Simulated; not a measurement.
# K3Zr, PBE: a self-consistent calculation at fixed positions

Program: an electronic-structure code (development build), plane waves with its own PAW datasets. The cell is a known structure type with other elements put in, at an estimated volume. It was generated, and needn't be a real material.

## Input

Lengths are in Å, energies in eV and positions fractional. Keys for the starting density, mixing and convergence are left out.

```yaml
crystal:
  lattice:
    - [4.942803, 0.0, 0.0]
    - [0.0, 4.942803, 0.0]
    - [0.0, 0.0, 4.942803]
  atoms:
    - { symbol: K, position: [0.0, 0.5, 0.5] }
    - { symbol: K, position: [0.5, 0.0, 0.5] }
    - { symbol: K, position: [0.5, 0.5, 0.0] }
    - { symbol: Zr, position: [0.0, 0.0, 0.0] }
kpoints:
  mp_grid: { grid: [4, 4, 4], shift: [0.5, 0.5, 0.5] }
magnetization:
  spin_polarized: false
scf:
  occupations: { method: fermi_dirac, width: 0.0739 }
  lower_state_search: "off"
hamiltonian:
  pseudopotentials: { kind: paw }
  xc: pbe
basis:
  ecutwfc: 420
```

## Result

- Free energy: -8791.2826 eV per cell, -2197.8207 eV per atom (its zero depends on the PAW datasets)
- Energy extrapolated to zero smearing: -8791.2154 eV per cell
- Valence electrons: 39
- k-points at the start of the run: 4
- Spin: not polarised

Electrons near each atom are the smooth valence density's integral over a sphere (radii in Å: K 1.40, Zr 1.40). The spheres may overlap, only waves up to 11 Å⁻¹ are summed, and the values aren't ionic charges.

| Atom | Electrons |
|---|---|
| K 1 | 7.96 |
| K 2 | 7.96 |
| K 3 | 7.96 |
| Zr 4 | 9.93 |

Long-wave Fourier components of the smooth valence density, as its integral over the cell times exp(-iG·r), in electrons:

| h k l | d, Å | Re | Im |
|---|---|---|---|
| 0 0 1 | 4.943 | 2.14 | 0.00 |
| 0 1 0 | 4.943 | 2.14 | 0.00 |
| 1 0 0 | 4.943 | 2.14 | 0.00 |
| 0 1 1 | 3.495 | 1.07 | 0.00 |
| 0 1 -1 | 3.495 | 1.07 | 0.00 |
| 1 0 1 | 3.495 | 1.07 | 0.00 |
| 1 0 -1 | 3.495 | 1.07 | 0.00 |
| 1 1 0 | 3.495 | 1.07 | 0.00 |
| 1 -1 0 | 3.495 | 1.07 | 0.00 |
| 1 1 1 | 2.854 | 19.8 | 0.00 |
| 1 1 -1 | 2.854 | 19.8 | 0.00 |
| 1 -1 1 | 2.854 | 19.8 | 0.00 |
| 1 -1 -1 | 2.854 | 19.8 | 0.00 |
| 0 0 2 | 2.471 | 17.0 | 0.00 |

This state isn't known to be the ground state.
